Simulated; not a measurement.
# SmPt, r2SCAN: a self-consistent calculation at fixed positions

Program: an electronic-structure code (development build), plane waves with its own PAW datasets. The cell is a known structure type with other elements put in, at an estimated volume. It was generated, and needn't be a real material.

## Input

Lengths are in Å, energies in eV and positions fractional. Keys for the starting density, mixing and convergence are left out.

```yaml
crystal:
  lattice:
    - [1.81702756, 3.14718119, 0.0]
    - [-1.81702756, 3.14718119, 0.0]
    - [0.0, 0.0, 3.5491427]
  atoms:
    - { symbol: Sm, position: [0.0, 0.0, 0.0] }
    - { symbol: Pt, position: [0.66667, 0.66666, 0.5] }
kpoints:
  mp_grid: { grid: [6, 6, 5], shift: [0.0, 0.0, 0.5] }
magnetization:
  spin_polarized: false
scf:
  occupations: { method: fermi_dirac, width: 0.0314 }
  lower_state_search: standard
hamiltonian:
  pseudopotentials: { kind: paw }
  xc: r2scan
basis:
  ecutwfc: 500
```

## Result

- Free energy: -20791.0877 eV per cell, -10395.5439 eV per atom (its zero depends on the PAW datasets)
- Energy extrapolated to zero smearing: -20791.0788 eV per cell
- Valence electrons: 34
- k-points at the start of the run: 92 (the crystal's symmetry wasn't imposed)
- Spin: not polarised

Electrons near each atom are the smooth valence density's integral over a sphere (radii in Å: Sm 1.40, Pt 1.40). The spheres may overlap, only waves up to 11 Å⁻¹ are summed, and the values aren't ionic charges.

| Atom | Electrons |
|---|---|
| Sm 1 | 14.07 |
| Pt 2 | 17.31 |

Long-wave Fourier components of the smooth valence density, as its integral over the cell times exp(-iG·r), in electrons:

| h k l | d, Å | Re | Im |
|---|---|---|---|
| 0 0 1 | 3.549 | -2.54 | 0.00 |
| 0 1 0 | 3.147 | 3.41 | 9.90 |
| 1 0 0 | 3.147 | 3.41 | 9.90 |
| 1 1 0 | 3.147 | 3.41 | -9.90 |
| 0 1 1 | 2.355 | 10.7 | -7.10 |
| 0 1 -1 | 2.355 | 10.7 | -7.10 |
| 1 0 1 | 2.355 | 10.7 | -7.10 |
| 1 0 -1 | 2.355 | 10.7 | -7.10 |
| 1 1 1 | 2.355 | 10.7 | 7.10 |
| 1 1 -1 | 2.355 | 10.7 | 7.10 |
| 1 -1 0 | 1.817 | 9.51 | 0.01 |
| 1 2 0 | 1.817 | 9.51 | 0.01 |
| 2 1 0 | 1.817 | 9.51 | -0.01 |
| 0 0 2 | 1.775 | 9.01 | 0.03 |

This state isn't known to be the ground state.
